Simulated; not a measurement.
# Cu3NbS4, r2SCAN +U: a self-consistent calculation at fixed positions

Program: an electronic-structure code (development build), plane waves with its own PAW datasets. The cell matches entry 2206580 of the Crystallography Open Database, at 0.979 times its volume per atom.

## Input

Lengths are in Å, energies in eV and positions fractional. Keys for the starting density, mixing and convergence are left out.

```yaml
crystal:
  lattice:
    - [5.46139157, 0.0, 0.0]
    - [0.0, 5.46139157, 0.0]
    - [0.0, 0.0, 5.46139157]
  atoms:
    - { symbol: Cu, position: [0.5, 0.0, 0.0] }
    - { symbol: Cu, position: [0.0, 0.5, 0.0] }
    - { symbol: Cu, position: [0.0, 0.0, 0.5] }
    - { symbol: Nb, position: [0.0, 0.0, 0.0] }
    - { symbol: S, position: [0.2426, 0.2426, 0.2426] }
    - { symbol: S, position: [0.2426, 0.7574, 0.7574] }
    - { symbol: S, position: [0.7574, 0.7574, 0.2426] }
    - { symbol: S, position: [0.7574, 0.2426, 0.7574] }
kpoints:
  mp_grid: { grid: [4, 4, 4], shift: [0.5, 0.5, 0.5] }
magnetization:
  spin_polarized: true
scf:
  occupations: { method: fermi_dirac }
hamiltonian:
  pseudopotentials: { kind: paw }
  xc: r2scan
  hubbard:
    projectors: all-electron-ortho-atomic
    sites:
      - { species: Cu, l: d, u_eff: 6.7 }
      - { species: Nb, l: d, u_eff: 0.74 }
basis:
  ecutwfc: 500
```

## Result

- Free energy: -28083.3693 eV per cell, -3510.4212 eV per atom (its zero depends on the PAW datasets)
- Energy extrapolated to zero smearing: -28083.3693 eV per cell
- Valence electrons: 94
- k-points at the start of the run: 4
- Spin: collinear, with every site's spin moment under 0.01 μB

Electrons near each atom are the smooth valence density's integral over a sphere (radii in Å: Cu 1.40, Nb 1.40, S 1.32). The spheres may overlap, only waves up to 11 Å⁻¹ are summed, and the values aren't ionic charges.

| Atom | Electrons |
|---|---|
| Cu 1 | 18.89 |
| Cu 2 | 18.89 |
| Cu 3 | 18.89 |
| Nb 4 | 11.78 |
| S 5 | 5.49 |
| S 6 | 5.49 |
| S 7 | 5.49 |
| S 8 | 5.49 |

Long-wave Fourier components of the smooth valence density, as its integral over the cell times exp(-iG·r), in electrons:

| h k l | d, Å | Re | Im |
|---|---|---|---|
| 0 0 1 | 5.461 | 28.5 | 0.00 |
| 0 1 0 | 5.461 | 28.5 | 0.00 |
| 1 0 0 | 5.461 | 28.5 | 0.00 |
| 0 1 1 | 3.862 | -7.53 | 0.00 |
| 0 1 -1 | 3.862 | -7.53 | 0.00 |
| 1 0 1 | 3.862 | -7.53 | 0.00 |
| 1 0 -1 | 3.862 | -7.53 | 0.00 |
| 1 1 0 | 3.862 | -7.53 | 0.00 |
| 1 -1 0 | 3.862 | -7.53 | 0.00 |
| 1 1 1 | 3.153 | -37.7 | 11.3 |
| 1 1 -1 | 3.153 | -37.7 | -11.3 |
| 1 -1 1 | 3.153 | -37.7 | -11.3 |
| 1 -1 -1 | 3.153 | -37.7 | 11.3 |
| 0 0 2 | 2.731 | 39.4 | 0.00 |

This state isn't known to be the ground state.
